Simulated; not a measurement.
# NiFe, PBE: a self-consistent calculation at fixed positions

Program: an electronic-structure code (development build), plane waves with its own PAW datasets. The cell is a known structure type with other elements put in, at an estimated volume, with no exact symmetry. It was generated, and needn't be a real material.

## Input

Lengths are in Å, energies in eV and positions fractional. Keys for the starting density, mixing and convergence are left out.

```yaml
crystal:
  lattice:
    - [2.55471118, -0.03830507, 0.1221942]
    - [-1.25125778, 2.18634229, -0.04854787]
    - [0.01586894, 0.08626219, 4.07000618]
  atoms:
    - { symbol: Ni, position: [0.325810231, 0.625586196, 0.252851189], spin: 1.8, spin_axis: [0.0, 0.0, 1.0] }
    - { symbol: Fe, position: [0.704126357, 0.364429792, 0.751435211], spin: 3.6, spin_axis: [0.86603, 0.0, -0.5] }
kpoints:
  mp_grid: { grid: [8, 8, 5], shift: [0.0, 0.5, 0.0] }
magnetization:
  noncollinear: true
  spin_orbit: false
scf:
  occupations: { method: fermi_dirac }
hamiltonian:
  pseudopotentials: { kind: paw }
  xc: pbe
basis:
  ecutwfc: 420
```

## Result

The moments were held by a constraint that the input above leaves out: spin_locking {"lock_directions": true}.

- Free energy: -10320.0466 eV per cell, -5160.0233 eV per atom (its zero depends on the PAW datasets)
- Energy extrapolated to zero smearing: -10319.9941 eV per cell
- Valence electrons: 34
- k-points at the start of the run: 160
- Spin: spinor wavefunctions
- Total spin moment of the cell: about (2.1, 0.0, -1.2) μB

Electrons near each atom are the smooth valence density's integral over a sphere (radii in Å: Ni 1.38, Fe 1.40). The spheres may overlap, only waves up to 11 Å⁻¹ are summed, and the values aren't ionic charges. The spin moments are the program's own, under a smooth weight round each atom that overlaps its neighbours', so an atom can show some of a neighbour's spin and they needn't add up to the total.

| Atom | Electrons | Spin moment (x, y, z), μB |
|---|---|---|
| Ni 1 | 17.97 | 0.04, 0.00, -0.02 |
| Fe 2 | 15.97 | 2.07, 0.00, -1.20 |

Long-wave Fourier components of the smooth valence density, as its integral over the cell times exp(-iG·r), in electrons:

| h k l | d, Å | Re | Im |
|---|---|---|---|
| 0 0 1 | 4.064 | -0.15 | -2.15 |
| 1 -1 0 | 2.204 | -8.34 | 3.01 |
| 1 0 0 | 2.197 | -7.73 | -1.27 |
| 0 1 0 | 2.167 | -13.8 | 1.13 |
| 0 0 2 | 2.032 | -19.1 | 0.53 |
| 1 0 1 | 1.981 | -17.1 | 2.63 |
| 1 -1 1 | 1.963 | 16.7 | -1.46 |
| 0 1 1 | 1.934 | 13.3 | 1.64 |
| 1 -1 -1 | 1.913 | -16.3 | 0.94 |
| 0 1 -1 | 1.891 | -12.9 | -1.99 |
| 1 0 -1 | 1.887 | 16.4 | -2.09 |
| 1 0 2 | 1.537 | 5.59 | 1.06 |
| 1 -1 2 | 1.517 | 5.50 | -2.55 |
| 0 1 2 | 1.503 | 9.32 | -1.33 |
